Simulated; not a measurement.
# Li2S2O6F2, PBE: a self-consistent calculation at fixed positions

Program: an electronic-structure code (development build), plane waves with its own PAW datasets. The cell is disordered. It was generated, and needn't be a real material.

## Input

Lengths are in Å, energies in eV and positions fractional. Keys for the starting density, mixing and convergence are left out.

```yaml
crystal:
  lattice:
    - [6.232019, -0.439764, -0.102683]
    - [0.51803, 5.763961, 0.946711]
    - [-0.572965, -0.063782, 5.138505]
  atoms:
    - { symbol: Li, position: [0.5245, 0.63199, 0.553602] }
    - { symbol: Li, position: [0.558469, 0.217183, 0.033738] }
    - { symbol: S, position: [0.896402, 0.288534, 0.668829] }
    - { symbol: S, position: [0.076104, 0.722886, 0.672394] }
    - { symbol: O, position: [0.198421, 0.718765, 0.154302] }
    - { symbol: O, position: [0.26247, 0.100254, 0.651278] }
    - { symbol: O, position: [0.92338, 0.039144, 0.322876] }
    - { symbol: O, position: [0.828436, 0.874006, 0.960742] }
    - { symbol: F, position: [0.506963, 0.76941, 0.015129] }
    - { symbol: F, position: [0.77574, 0.559063, 0.199468] }
    - { symbol: O, position: [0.241766, 0.351917, 0.295105] }
    - { symbol: O, position: [0.152382, 0.088566, 0.040295] }
kpoints:
  mp_grid: { grid: [3, 3, 4], shift: [0.5, 0.0, 0.0] }
magnetization:
  spin_polarized: false
scf:
  occupations: { method: fermi_dirac }
  lower_state_search: "off"
hamiltonian:
  pseudopotentials: { kind: paw }
  xc: pbe
basis:
  ecutwfc: 420
```

## Result

- Free energy: -7205.2940 eV per cell, -600.4412 eV per atom (its zero depends on the PAW datasets)
- Energy extrapolated to zero smearing: -7205.1197 eV per cell
- Valence electrons: 68
- k-points at the start of the run: 19
- Spin: not polarised

Electrons near each atom are the smooth valence density's integral over a sphere (radii in Å: Li 1.40, S 1.32, O 0.95, F 0.96). The spheres may overlap, only waves up to 11 Å⁻¹ are summed, and the values aren't ionic charges.

| Atom | Electrons |
|---|---|
| Li 1 | 2.18 |
| Li 2 | 2.20 |
| S 3 | 4.67 |
| S 4 | 4.61 |
| O 5 | 5.12 |
| O 6 | 5.17 |
| O 7 | 5.15 |
| O 8 | 5.12 |
| F 9 | 6.48 |
| F 10 | 6.50 |
| O 11 | 5.14 |
| O 12 | 5.11 |

Long-wave Fourier components of the smooth valence density, as its integral over the cell times exp(-iG·r), in electrons:

| h k l | d, Å | Re | Im |
|---|---|---|---|
| 1 0 0 | 6.195 | 10.3 | -4.65 |
| 0 1 0 | 5.804 | 5.57 | 5.77 |
| 0 0 1 | 5.078 | 10.8 | -9.11 |
| 1 1 0 | 4.310 | 0.41 | -8.63 |
| 1 0 -1 | 4.203 | -5.37 | 4.50 |
| 1 -1 0 | 4.165 | 10.8 | 0.15 |
| 0 1 1 | 4.122 | 6.33 | 16.7 |
| 1 0 1 | 3.699 | -3.46 | 1.62 |
| 0 1 -1 | 3.579 | 2.68 | 4.05 |
| 1 -1 -1 | 3.567 | -1.12 | 5.92 |
| 1 1 1 | 3.311 | -0.05 | -3.54 |
| 1 1 -1 | 3.262 | -2.89 | -0.36 |
| 2 0 0 | 3.098 | -8.11 | 0.83 |
| 1 -1 1 | 2.958 | 2.97 | -3.27 |

This state isn't known to be the ground state.
